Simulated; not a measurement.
# TiCs2Cl6, r2SCAN: a self-consistent calculation at fixed positions

Program: an electronic-structure code (development build), plane waves with its own PAW datasets. The cell matches entry 1010194 of the Crystallography Open Database, at 1.030 times its volume per atom.

## Input

Lengths are in Å, energies in eV and positions fractional. Keys for the starting density, mixing and convergence are left out.

```yaml
crystal:
  lattice:
    - [0.0, 5.160612, 5.160612]
    - [5.160612, 0.0, 5.160612]
    - [5.160612, 5.160612, 0.0]
  atoms:
    - { symbol: Ti, position: [0.0, 0.0, 0.0] }
    - { symbol: Cs, position: [0.25, 0.25, 0.25] }
    - { symbol: Cs, position: [0.75, 0.75, 0.75] }
    - { symbol: Cl, position: [0.77, 0.23, 0.23] }
    - { symbol: Cl, position: [0.23, 0.77, 0.23] }
    - { symbol: Cl, position: [0.23, 0.77, 0.77] }
    - { symbol: Cl, position: [0.77, 0.23, 0.77] }
    - { symbol: Cl, position: [0.23, 0.23, 0.77] }
    - { symbol: Cl, position: [0.77, 0.77, 0.23] }
kpoints:
  mp_grid: { grid: [3, 3, 3], shift: [0.0, 0.0, 0.0] }
magnetization:
  spin_polarized: false
scf:
  occupations: { method: fermi_dirac }
  lower_state_search: "off"
hamiltonian:
  pseudopotentials: { kind: paw }
  xc: r2scan
basis:
  ecutwfc: 500
```

## Result

- Free energy: -20396.7513 eV per cell, -2266.3057 eV per atom (its zero depends on the PAW datasets)
- Energy extrapolated to zero smearing: -20396.7513 eV per cell
- Valence electrons: 72
- k-points at the start of the run: 4
- Spin: not polarised

Electrons near each atom are the smooth valence density's integral over a sphere (radii in Å: Ti 1.40, Cs 1.40, Cl 1.28). The spheres may overlap, only waves up to 11 Å⁻¹ are summed, and the values aren't ionic charges.

| Atom | Electrons |
|---|---|
| Ti 1 | 10.89 |
| Cs 2 | 6.68 |
| Cs 3 | 6.68 |
| Cl 4 | 6.23 |
| Cl 5 | 6.23 |
| Cl 6 | 6.23 |
| Cl 7 | 6.23 |
| Cl 8 | 6.23 |
| Cl 9 | 6.23 |

Long-wave Fourier components of the smooth valence density, as its integral over the cell times exp(-iG·r), in electrons:

| h k l | d, Å | Re | Im |
|---|---|---|---|
| 0 1 0 | 5.959 | 14.5 | 0.00 |
| 1 0 0 | 5.959 | 14.5 | 0.00 |
| 1 1 1 | 5.959 | 14.5 | 0.00 |
| 0 0 1 | 5.959 | 14.5 | 0.00 |
| 0 1 1 | 5.161 | 9.31 | 0.00 |
| 1 0 1 | 5.161 | 9.31 | 0.00 |
| 1 1 0 | 5.161 | 9.31 | 0.00 |
| 1 2 1 | 3.649 | 8.06 | 0.00 |
| 1 -1 0 | 3.649 | 8.06 | 0.00 |
| 2 1 1 | 3.649 | 8.06 | 0.00 |
| 0 1 -1 | 3.649 | 8.06 | 0.00 |
| 1 0 -1 | 3.649 | 8.06 | 0.00 |
| 1 1 2 | 3.649 | 8.06 | 0.00 |
| 0 2 1 | 3.112 | 6.36 | 0.00 |

This state isn't known to be the ground state.
